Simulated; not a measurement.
# CeB6, PBE: a self-consistent calculation at fixed positions

Program: an electronic-structure code (development build), plane waves with its own PAW datasets. The cell is strained, with displaced atoms. It was generated, and needn't be a real material.

## Input

Lengths are in Å, energies in eV and positions fractional. Keys for the starting density, mixing and convergence are left out.

```yaml
crystal:
  lattice:
    - [4.198638, -0.028365, -0.104278]
    - [-0.028365, 4.341762, 0.034237]
    - [-0.104278, 0.034237, 4.177531]
  atoms:
    - { symbol: Ce, position: [0.422507, 0.471781, 0.512146], spin: -1.0 }
    - { symbol: B, position: [0.984927, 0.98433, 0.316663] }
    - { symbol: B, position: [0.979581, 0.99567, 0.687238] }
    - { symbol: B, position: [0.291636, 0.025607, 0.032319] }
    - { symbol: B, position: [0.685738, 0.014103, 0.047374] }
    - { symbol: B, position: [0.030203, 0.322703, 0.967927] }
    - { symbol: B, position: [0.983647, 0.695709, 0.049998] }
kpoints:
  mp_grid: { grid: [4, 4, 4], shift: [0.5, 0.5, 0.5] }
magnetization:
  spin_polarized: true
scf:
  occupations: { method: fermi_dirac }
hamiltonian:
  pseudopotentials: { kind: paw }
  xc: pbe
basis:
  ecutwfc: 420
```

## Result

- Free energy: -7513.0363 eV per cell, -1073.2909 eV per atom (its zero depends on the PAW datasets)
- Valence electrons: 30
- Spin: collinear
- Total spin moment of the cell: about -0.8 μB

Electrons near each atom are the smooth valence density's integral over a sphere (radii in Å: Ce 1.40, B 1.15). The spheres may overlap, only waves up to 11 Å⁻¹ are summed, and the values aren't ionic charges. The spin moments are the program's own, from other spheres that don't overlap.

| Atom | Electrons | Spin moment, μB |
|---|---|---|
| Ce 1 | 9.30 | -0.69 |
| B 2 | 3.69 | 0.00 |
| B 3 | 3.26 | 0.00 |
| B 4 | 3.42 | 0.00 |
| B 5 | 3.31 | 0.00 |
| B 6 | 3.27 | 0.00 |
| B 7 | 3.29 | 0.00 |

Long-wave Fourier components of the smooth valence density, as the integral over the cell of the density times exp(-iG·r), in electrons:

| h k l | d, Å | Re | Im |
|---|---|---|---|
| 0 1 0 | 4.341 | -0.43 | -1.49 |
| 1 0 0 | 4.194 | 0.55 | -3.18 |
| 0 0 1 | 4.173 | -0.76 | -0.71 |
| 1 -1 0 | 3.036 | 5.73 | 1.39 |
| 1 0 -1 | 3.035 | 4.36 | 2.08 |
| 0 1 1 | 3.032 | 5.78 | -0.65 |
| 1 1 0 | 2.998 | 3.82 | 3.60 |
| 0 1 -1 | 2.985 | 4.16 | 1.46 |
| 1 0 1 | 2.888 | 4.57 | 1.42 |
| 1 -1 -1 | 2.511 | -4.41 | -1.54 |
| 1 1 -1 | 2.464 | -5.47 | -2.29 |
| 1 1 1 | 2.407 | -4.24 | -1.52 |
| 1 -1 1 | 2.402 | -5.06 | -0.68 |
| 0 2 0 | 2.171 | 3.84 | 0.69 |

This state isn't known to be the ground state. An open f shell has many self-consistent states, and a run often ends in a higher one.
